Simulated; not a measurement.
# O10RbNb3Sr2, a composed functional: a self-consistent calculation at fixed positions

Program: an electronic-structure code (development build), plane waves with its own PAW datasets. The cell is strained, with displaced atoms. It was generated, and needn't be a real material.

## Input

Lengths are in Å, energies in eV and positions fractional. Keys for the starting density, mixing and convergence are left out.

```yaml
crystal:
  lattice:
    - [3.94023155, -0.01897394, -0.04844521]
    - [-0.01897394, 3.94282954, 0.01973403]
    - [-0.18996681, 0.07738249, 15.63805896]
  atoms:
    - { symbol: O, position: [0.01348334, 0.50796125, 0.26698575] }
    - { symbol: O, position: [0.47297525, 0.01229154, 0.26849833] }
    - { symbol: O, position: [0.99634918, 0.50111818, 0.73145473] }
    - { symbol: O, position: [0.51467349, 0.98734728, 0.73986139] }
    - { symbol: O, position: [0.98787069, 0.98746412, 0.40136358] }
    - { symbol: O, position: [0.02759124, 0.02290426, 0.59215105] }
    - { symbol: Rb, position: [0.49436959, 0.52564437, 0.50792321] }
    - { symbol: O, position: [0.99090201, 0.48055636, 0.99614738] }
    - { symbol: O, position: [0.50217237, 0.97628279, 0.99428152] }
    - { symbol: Nb, position: [0.99963962, 0.99743918, 0.00052926] }
    - { symbol: Nb, position: [0.97794155, 0.98648324, 0.28246293] }
    - { symbol: Nb, position: [0.99884153, 0.00383184, 0.7106176] }
    - { symbol: Sr, position: [0.48795734, 0.50693915, 0.14858931] }
    - { symbol: Sr, position: [0.48508656, 0.5031591, 0.84919702] }
    - { symbol: O, position: [0.00597578, 0.99962223, 0.13137165] }
    - { symbol: O, position: [0.99291551, 0.00068179, 0.88052998] }
kpoints:
  mp_grid: { grid: [5, 5, 2], shift: [0.5, 0.0, 0.0] }
magnetization:
  spin_polarized: false
scf:
  occupations: { method: fermi_dirac }
  lower_state_search: "off"
hamiltonian:
  pseudopotentials: { kind: paw }
  xc: { exchange: rpw86, correlation: lyp }
basis:
  ecutwfc: 420
```

## Result

- Free energy: -29998.1536 eV per cell, -1874.8846 eV per atom (its zero depends on the PAW datasets)
- Energy extrapolated to zero smearing: -29998.1516 eV per cell
- Valence electrons: 128
- k-points at the start of the run: 26
- Spin: not polarised

Electrons near each atom are the smooth valence density's integral over a sphere (radii in Å: O 0.95, Rb 1.40, Nb 1.40, Sr 1.40). The spheres may overlap, only waves up to 11 Å⁻¹ are summed, and the values aren't ionic charges.

| Atom | Electrons |
|---|---|
| O 1 | 5.80 |
| O 2 | 5.80 |
| O 3 | 5.79 |
| O 4 | 5.78 |
| O 5 | 5.62 |
| O 6 | 5.62 |
| Rb 7 | 7.42 |
| O 8 | 5.82 |
| O 9 | 5.81 |
| Nb 10 | 12.21 |
| Nb 11 | 12.03 |
| Nb 12 | 11.86 |
| Sr 13 | 8.02 |
| Sr 14 | 8.02 |
| O 15 | 5.71 |
| O 16 | 5.76 |

Long-wave Fourier components of the smooth valence density, as its integral over the cell times exp(-iG·r), in electrons:

| h k l | d, Å | Re | Im |
|---|---|---|---|
| 0 0 1 | 15.634 | 17.6 | 0.14 |
| 0 0 2 | 7.817 | -13.5 | -0.33 |
| 0 0 3 | 5.211 | 14.1 | 3.27 |
| 0 1 0 | 3.943 | 28.3 | 2.02 |
| 1 0 0 | 3.939 | 28.3 | -0.80 |
| 0 0 4 | 3.909 | 25.5 | 0.78 |
| 1 0 -1 | 3.842 | 1.95 | 1.28 |
| 0 1 1 | 3.832 | 2.98 | -1.01 |
| 0 1 -1 | 3.814 | 0.92 | 0.61 |
| 1 0 1 | 3.798 | 1.25 | -0.66 |
| 1 0 -2 | 3.553 | -2.59 | 0.56 |
| 0 1 2 | 3.534 | -5.21 | 0.85 |
| 0 1 -2 | 3.506 | -3.06 | -0.78 |
| 1 0 2 | 3.484 | -5.57 | -0.69 |

This state isn't known to be the ground state.
